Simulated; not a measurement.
# Ge2BaAl2, HSE06 with spin-orbit coupling: a self-consistent calculation at fixed positions

Program: an electronic-structure code (development build), plane waves with its own PAW datasets. The cell matches entry 1532740 of the Crystallography Open Database, at 1.039 times its volume per atom.

## Input

Lengths are in Å, energies in eV and positions fractional. Keys for the starting density, mixing and convergence are left out.

```yaml
crystal:
  lattice:
    - [0.0, 4.239179, 0.0]
    - [4.239179, 0.0, 0.0]
    - [2.11959, 2.11959, -6.813632]
  atoms:
    - { symbol: Ge, position: [0.36237, 0.36237, 0.27526] }
    - { symbol: Ge, position: [0.63763, 0.63763, 0.72474] }
    - { symbol: Ba, position: [0.0, 0.0, 0.0] }
    - { symbol: Al, position: [0.75, 0.25, 0.5] }
    - { symbol: Al, position: [0.25, 0.75, 0.5] }
kpoints:
  mp_grid: { grid: [3, 3, 2], shift: [0, 0, 0] }
magnetization:
  noncollinear: true
  spin_orbit: true
scf:
  occupations: { method: fermi_dirac, width: 0.0555 }
hamiltonian:
  pseudopotentials: { kind: paw_fr }
  xc: hse06
basis:
  ecutwfc: 420
```

## Result

The hybrid ran on the mesh above. Its free energy and density were then corrected to a 5×5×3 mesh, by adding the change that a PBE run showed between the two meshes.

- Free energy: -15620.9117 eV per cell, -3124.1823 eV per atom (its zero depends on the PAW datasets)
- Valence electrons: 44
- k-points at the start of the run: 8
- Spin: spinor wavefunctions, with every site's spin moment under 0.01 μB

Electrons near each atom are the smooth valence density's integral over a sphere (radii in Å: Ge 1.40, Ba 1.40, Al 1.40). The spheres may overlap, only waves up to 11 Å⁻¹ are summed, and the values aren't ionic charges.

| Atom | Electrons |
|---|---|
| Ge 1 | 13.08 |
| Ge 2 | 13.08 |
| Ba 3 | 7.32 |
| Al 4 | 2.09 |
| Al 5 | 2.09 |

Long-wave Fourier components of the smooth valence density, as its integral over the cell times exp(-iG·r), in electrons:

| h k l | d, Å | Re | Im |
|---|---|---|---|
| 0 0 1 | 6.814 | -0.66 | 0.00 |
| 0 1 0 | 4.048 | -9.48 | 0.00 |
| 0 1 1 | 4.048 | -9.48 | 0.00 |
| 1 0 0 | 4.048 | -9.48 | 0.00 |
| 1 0 1 | 4.048 | -9.48 | 0.00 |
| 0 0 2 | 3.407 | -14.1 | 0.00 |
| 0 1 2 | 3.099 | 20.5 | 0.00 |
| 0 1 -1 | 3.099 | 20.5 | 0.00 |
| 1 0 2 | 3.099 | 20.5 | 0.00 |
| 1 0 -1 | 3.099 | 20.5 | 0.00 |
| 1 1 1 | 2.998 | 21.8 | 0.00 |
| 1 -1 0 | 2.998 | 21.8 | 0.00 |
| 1 1 0 | 2.744 | 0.53 | 0.00 |
| 1 1 2 | 2.744 | 0.53 | 0.00 |

This state isn't known to be the ground state.
